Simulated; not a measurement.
# Os2ZrB2, PBE with spin-orbit coupling: a self-consistent calculation at fixed positions

Program: an electronic-structure code (development build), plane waves with its own PAW datasets. The cell is a known structure type with other elements put in, at an estimated volume. It was generated, and needn't be a real material.

## Input

Lengths are in Å, energies in eV and positions fractional. Keys for the starting density, mixing and convergence are left out.

```yaml
crystal:
  lattice:
    - [0.0, 3.5173242, 0.0]
    - [3.5173242, 0.0, 0.0]
    - [1.7586621, 1.7586621, -4.65696912]
  atoms:
    - { symbol: Os, position: [0.75, 0.25, 0.5], spin: 2, spin_axis: [0.33311, 0.33311, -0.88208] }
    - { symbol: Os, position: [0.25, 0.75, 0.5], spin: 2, spin_axis: [0.33311, 0.33311, -0.88208] }
    - { symbol: Zr, position: [0.0, 0.0, 0.0] }
    - { symbol: B, position: [0.375, 0.375, 0.25] }
    - { symbol: B, position: [0.625, 0.625, 0.75] }
kpoints:
  mp_grid: { grid: [6, 6, 4], shift: [0.0, 0.0, 0.5] }
magnetization:
  noncollinear: true
  spin_orbit: true
scf:
  occupations: { method: fermi_dirac, width: 0.1313 }
hamiltonian:
  pseudopotentials: { kind: paw_fr }
  xc: pbe
basis:
  ecutwfc: 420
```

## Result

- Free energy: -27324.5854 eV per cell, -5464.9171 eV per atom (its zero depends on the PAW datasets)
- Energy extrapolated to zero smearing: -27324.5190 eV per cell
- Valence electrons: 50
- k-points at the start of the run: 42
- Spin: spinor wavefunctions, with every site's spin moment under 0.01 μB

Electrons near each atom are the smooth valence density's integral over a sphere (radii in Å: Os 1.40, Zr 1.40, B 1.15). The spheres may overlap, only waves up to 11 Å⁻¹ are summed, and the values aren't ionic charges.

| Atom | Electrons |
|---|---|
| Os 1 | 15.96 |
| Os 2 | 15.96 |
| Zr 3 | 10.21 |
| B 4 | 3.43 |
| B 5 | 3.43 |

Long-wave Fourier components of the smooth valence density, as its integral over the cell times exp(-iG·r), in electrons:

| h k l | d, Å | Re | Im |
|---|---|---|---|
| 0 0 1 | 4.657 | -16.3 | 0.00 |
| 0 1 0 | 3.291 | 4.31 | 0.00 |
| 0 1 1 | 3.291 | 4.31 | 0.00 |
| 1 0 0 | 3.291 | 4.31 | 0.00 |
| 1 0 1 | 3.291 | 4.31 | 0.00 |
| 1 1 1 | 2.487 | -7.93 | 0.00 |
| 1 -1 0 | 2.487 | -7.93 | 0.00 |
| 0 0 2 | 2.329 | 15.5 | 0.00 |
| 0 1 2 | 2.328 | 5.39 | 0.00 |
| 0 1 -1 | 2.328 | 5.39 | 0.00 |
| 1 0 2 | 2.328 | 5.39 | 0.00 |
| 1 0 -1 | 2.328 | 5.39 | 0.00 |
| 1 1 0 | 2.194 | 15.7 | 0.00 |
| 1 1 2 | 2.194 | 15.7 | 0.00 |

This state isn't known to be the ground state.
